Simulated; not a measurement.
# TeGe, r2SCAN: a self-consistent calculation at fixed positions

Program: an electronic-structure code (development build), plane waves with its own PAW datasets. The cell matches entry 4031683 of the Crystallography Open Database, at 0.966 times its volume per atom.

## Input

Lengths are in Å, energies in eV and positions fractional. Keys for the starting density, mixing and convergence are left out.

```yaml
crystal:
  lattice:
    - [0.0, 2.97546425, 2.97546425]
    - [2.97546425, 0.0, 2.97546425]
    - [2.97546425, 2.97546425, 0.0]
  atoms:
    - { symbol: Te, position: [0.5, 0.5, 0.5] }
    - { symbol: Ge, position: [0.0, 0.0, 0.0] }
kpoints:
  mp_grid: { grid: [5, 5, 5], shift: [0.0, 0.0, 0.0] }
magnetization:
  spin_polarized: false
scf:
  occupations: { method: fermi_dirac }
  lower_state_search: "off"
hamiltonian:
  pseudopotentials: { kind: paw }
  xc: r2scan
basis:
  ecutwfc: 500
```

## Result

- Free energy: -11297.7075 eV per cell, -5648.8538 eV per atom (its zero depends on the PAW datasets)
- Energy extrapolated to zero smearing: -11297.7024 eV per cell
- Valence electrons: 30
- k-points at the start of the run: 10
- Spin: not polarised

Electrons near each atom are the smooth valence density's integral over a sphere (radii in Å: Te 1.40, Ge 1.40). The spheres may overlap, only waves up to 11 Å⁻¹ are summed, and the values aren't ionic charges.

| Atom | Electrons |
|---|---|
| Te 1 | 14.08 |
| Ge 2 | 12.67 |

Long-wave Fourier components of the smooth valence density, as its integral over the cell times exp(-iG·r), in electrons:

| h k l | d, Å | Re | Im |
|---|---|---|---|
| 0 0 1 | 3.436 | -0.16 | 0.00 |
| 0 1 0 | 3.436 | -0.16 | 0.00 |
| 1 0 0 | 3.436 | -0.16 | 0.00 |
| 1 1 1 | 3.436 | -0.16 | 0.00 |
| 0 1 1 | 2.975 | 18.9 | 0.00 |
| 1 0 1 | 2.975 | 18.9 | 0.00 |
| 1 1 0 | 2.975 | 18.9 | 0.00 |
| 0 1 -1 | 2.104 | 14.0 | 0.00 |
| 1 0 -1 | 2.104 | 14.0 | 0.00 |
| 1 1 2 | 2.104 | 14.0 | 0.00 |
| 1 -1 0 | 2.104 | 14.0 | 0.00 |
| 1 2 1 | 2.104 | 14.0 | 0.00 |
| 2 1 1 | 2.104 | 14.0 | 0.00 |
| 0 1 2 | 1.794 | 1.57 | 0.00 |

This state isn't known to be the ground state.
